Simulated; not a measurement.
# Gd2Pd4Al6, PBE: a self-consistent calculation at fixed positions

Program: an electronic-structure code (development build), plane waves with its own PAW datasets. The cell is strained, with displaced atoms. It was generated, and needn't be a real material.

## Input

Lengths are in Å, energies in eV and positions fractional. Keys for the starting density, mixing and convergence are left out.

```yaml
crystal:
  lattice:
    - [5.486967, -0.000992, -0.00287]
    - [-2.744342, 4.750764, 0.001854]
    - [-0.004465, 0.000752, 8.534381]
  atoms:
    - { symbol: Gd, position: [0.039078, 0.980325, 0.007022] }
    - { symbol: Gd, position: [0.039754, 0.024485, 0.515267] }
    - { symbol: Pd, position: [0.317798, 0.630542, 0.98498] }
    - { symbol: Pd, position: [0.326239, 0.661292, 0.494682] }
    - { symbol: Pd, position: [0.690242, 0.378744, 0.014109] }
    - { symbol: Pd, position: [0.637482, 0.311611, 0.500271] }
    - { symbol: Al, position: [0.49634, 0.998533, 0.251888] }
    - { symbol: Al, position: [0.595734, 0.069442, 0.738024] }
    - { symbol: Al, position: [0.514395, 0.522834, 0.250291] }
    - { symbol: Al, position: [0.502495, 0.512631, 0.758883] }
    - { symbol: Al, position: [0.023853, 0.533502, 0.270261] }
    - { symbol: Al, position: [0.986526, 0.51821, 0.760401] }
kpoints:
  mp_grid: { grid: [4, 4, 2], shift: [0.0, 0.0, 0.5] }
magnetization:
  spin_polarized: false
scf:
  occupations: { method: fermi_dirac }
  lower_state_search: "off"
hamiltonian:
  pseudopotentials: { kind: paw }
  xc: pbe
basis:
  ecutwfc: 420
```

## Result

- Free energy: -49774.9259 eV per cell, -4147.9105 eV per atom (its zero depends on the PAW datasets)
- Energy extrapolated to zero smearing: -49774.0215 eV per cell
- Valence electrons: 126
- k-points at the start of the run: 16
- Spin: not polarised

Electrons near each atom are the smooth valence density's integral over a sphere (radii in Å: Gd 1.40, Pd 1.40, Al 1.40). The spheres may overlap, only waves up to 11 Å⁻¹ are summed, and the values aren't ionic charges.

| Atom | Electrons |
|---|---|
| Gd 1 | 15.82 |
| Gd 2 | 15.82 |
| Pd 3 | 17.42 |
| Pd 4 | 17.43 |
| Pd 5 | 17.44 |
| Pd 6 | 17.48 |
| Al 7 | 2.22 |
| Al 8 | 2.31 |
| Al 9 | 2.26 |
| Al 10 | 2.28 |
| Al 11 | 2.30 |
| Al 12 | 2.36 |

Long-wave Fourier components of the smooth valence density, as its integral over the cell times exp(-iG·r), in electrons:

| h k l | d, Å | Re | Im |
|---|---|---|---|
| 0 0 1 | 8.534 | -0.30 | 0.43 |
| 1 -1 0 | 4.752 | -1.97 | -6.89 |
| 1 0 0 | 4.751 | -3.99 | -7.56 |
| 0 1 0 | 4.750 | -10.1 | -0.75 |
| 0 0 2 | 4.267 | 75.5 | -2.13 |
| 1 -1 -1 | 4.154 | 4.64 | -4.10 |
| 1 0 -1 | 4.152 | 3.66 | 1.07 |
| 0 1 1 | 4.151 | -7.38 | 6.10 |
| 0 1 -1 | 4.150 | -6.70 | 4.64 |
| 1 -1 1 | 4.150 | 0.32 | -2.23 |
| 1 0 1 | 4.149 | 5.84 | 3.16 |
| 1 -1 -2 | 3.177 | 6.77 | -1.83 |
| 1 0 -2 | 3.176 | -4.79 | -3.79 |
| 0 1 2 | 3.175 | -9.22 | -4.79 |

This state isn't known to be the ground state.
